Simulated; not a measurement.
# MnBi2Te4, PBE: a self-consistent calculation at fixed positions

Program: an electronic-structure code (development build), plane waves with its own PAW datasets. The cell matches entry 7210230 of the Crystallography Open Database, at 0.977 times its volume per atom.

## Input

Lengths are in Å, energies in eV and positions fractional. Keys for the starting density, mixing and convergence are left out.

```yaml
crystal:
  lattice:
    - [2.150399, 3.724595, 0.0]
    - [-2.150399, 3.724595, 0.0]
    - [0.0, -2.483064, 13.533235]
  atoms:
    - { symbol: Mn, position: [0.0, 0.0, 0.0] }
    - { symbol: Bi, position: [0.4249, 0.4249, 0.2747] }
    - { symbol: Bi, position: [0.5751, 0.5751, 0.7253] }
    - { symbol: Te, position: [0.1333, 0.1333, 0.3999] }
    - { symbol: Te, position: [0.8667, 0.8667, 0.6001] }
    - { symbol: Te, position: [0.2944, 0.2944, 0.8832] }
    - { symbol: Te, position: [0.7056, 0.7056, 0.1168] }
kpoints:
  mp_grid: { grid: [5, 5, 2], shift: [0.0, 0.0, 0.5] }
magnetization:
  spin_polarized: false
scf:
  occupations: { method: fermi_dirac }
  lower_state_search: "off"
hamiltonian:
  pseudopotentials: { kind: paw }
  xc: pbe
basis:
  ecutwfc: 420
```

## Result

- Free energy: -56610.6810 eV per cell, -8087.2401 eV per atom (its zero depends on the PAW datasets)
- Energy extrapolated to zero smearing: -56610.5119 eV per cell
- Valence electrons: 109
- k-points at the start of the run: 15
- Spin: not polarised

Electrons near each atom are the smooth valence density's integral over a sphere (radii in Å: Mn 1.40, Bi 1.40, Te 1.40). The spheres may overlap, only waves up to 11 Å⁻¹ are summed, and the values aren't ionic charges.

| Atom | Electrons |
|---|---|
| Mn 1 | 13.99 |
| Bi 2 | 12.71 |
| Bi 3 | 12.71 |
| Te 4 | 14.07 |
| Te 5 | 14.07 |
| Te 6 | 14.05 |
| Te 7 | 14.05 |

Long-wave Fourier components of the smooth valence density, as its integral over the cell times exp(-iG·r), in electrons:

| h k l | d, Å | Re | Im |
|---|---|---|---|
| 0 0 1 | 13.533 | 8.21 | 0.00 |
| 0 0 2 | 6.767 | 0.95 | 0.00 |
| 0 0 3 | 4.511 | 15.4 | 0.00 |
| 0 1 0 | 3.709 | 3.35 | 0.00 |
| 1 0 0 | 3.709 | 3.35 | 0.00 |
| 1 1 -1 | 3.709 | 3.35 | 0.00 |
| 0 1 -1 | 3.663 | 1.79 | 0.00 |
| 1 0 -1 | 3.663 | 1.79 | 0.00 |
| 1 1 0 | 3.663 | 1.79 | 0.00 |
| 0 1 1 | 3.497 | -5.79 | 0.00 |
| 1 0 1 | 3.497 | -5.79 | 0.00 |
| 1 1 -2 | 3.497 | -5.79 | 0.00 |
| 0 1 -2 | 3.385 | -7.13 | 0.00 |
| 1 0 -2 | 3.385 | -7.13 | 0.00 |

This state isn't known to be the ground state.
